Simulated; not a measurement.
# Sr4H8, a composed functional: a self-consistent calculation at fixed positions

Program: an electronic-structure code (development build), plane waves with its own PAW datasets. The cell is strained, with displaced atoms. It was generated, and needn't be a real material.

## Input

Lengths are in Å, energies in eV and positions fractional. Keys for the starting density, mixing and convergence are left out.

```yaml
crystal:
  lattice:
    - [6.247436, 0.02538, 0.057527]
    - [0.015389, 3.827928, 0.013156]
    - [0.066046, 0.02491, 7.232042]
  atoms:
    - { symbol: Sr, position: [0.263974, 0.229613, 0.889009] }
    - { symbol: Sr, position: [0.217098, 0.739884, 0.367105] }
    - { symbol: Sr, position: [0.784688, 0.284544, 0.626532] }
    - { symbol: Sr, position: [0.747147, 0.755249, 0.114756] }
    - { symbol: H, position: [0.635909, 0.24769, 0.912421] }
    - { symbol: H, position: [0.898135, 0.744832, 0.434938] }
    - { symbol: H, position: [0.148826, 0.27684, 0.587304] }
    - { symbol: H, position: [0.36592, 0.758527, 0.061793] }
    - { symbol: H, position: [0.065042, 0.303853, 0.168621] }
    - { symbol: H, position: [0.432769, 0.774832, 0.685129] }
    - { symbol: H, position: [0.534203, 0.208638, 0.336768] }
    - { symbol: H, position: [0.944601, 0.772273, 0.835443] }
kpoints:
  mp_grid: { grid: [3, 5, 3], shift: [0.0, 0.0, 0.5] }
magnetization:
  spin_polarized: false
scf:
  occupations: { method: gaussian, width: 0.2496 }
  lower_state_search: "off"
hamiltonian:
  pseudopotentials: { kind: paw }
  xc:
    exchange: { pbe: { weight: 1.0, kappa: 0.671, mu: 0.2563 } }
    correlation: { pbe: { weight: 1.0, beta: 0.0353 } }
basis:
  ecutwfc: 420
```

## Result

- Free energy: -14432.5317 eV per cell, -1202.7110 eV per atom (its zero depends on the PAW datasets)
- Energy extrapolated to zero smearing: -14432.5317 eV per cell
- Valence electrons: 48
- k-points at the start of the run: 23
- Spin: not polarised

Electrons near each atom are the smooth valence density's integral over a sphere (radii in Å: Sr 1.40, H 0.66). The spheres may overlap, only waves up to 11 Å⁻¹ are summed, and the values aren't ionic charges.

| Atom | Electrons |
|---|---|
| Sr 1 | 8.10 |
| Sr 2 | 8.11 |
| Sr 3 | 8.07 |
| Sr 4 | 8.04 |
| H 5 | 0.69 |
| H 6 | 0.72 |
| H 7 | 0.69 |
| H 8 | 0.69 |
| H 9 | 0.66 |
| H 10 | 0.63 |
| H 11 | 0.62 |
| H 12 | 0.65 |

Long-wave Fourier components of the smooth valence density, as the integral over the cell of the density times exp(-iG·r), in electrons:

| h k l | d, Å | Re | Im |
|---|---|---|---|
| 0 0 1 | 7.231 | 1.30 | -0.01 |
| 1 0 0 | 6.247 | 2.50 | -0.52 |
| 1 0 1 | 4.770 | -4.21 | -0.54 |
| 1 0 -1 | 4.685 | -2.31 | 0.23 |
| 0 1 0 | 3.828 | -0.62 | 0.26 |
| 0 0 2 | 3.615 | 1.29 | 0.16 |
| 0 1 1 | 3.393 | 14.8 | 0.12 |
| 0 1 -1 | 3.374 | -11.5 | 0.17 |
| 1 1 0 | 3.275 | -1.31 | -0.43 |
| 1 -1 0 | 3.252 | -0.76 | -1.58 |
| 1 0 2 | 3.154 | 16.3 | -0.35 |
| 2 0 0 | 3.123 | -16.3 | 1.00 |
| 1 0 -2 | 3.105 | -16.0 | 0.78 |
| 1 1 1 | 3.001 | -8.62 | 0.38 |

This state isn't known to be the ground state.
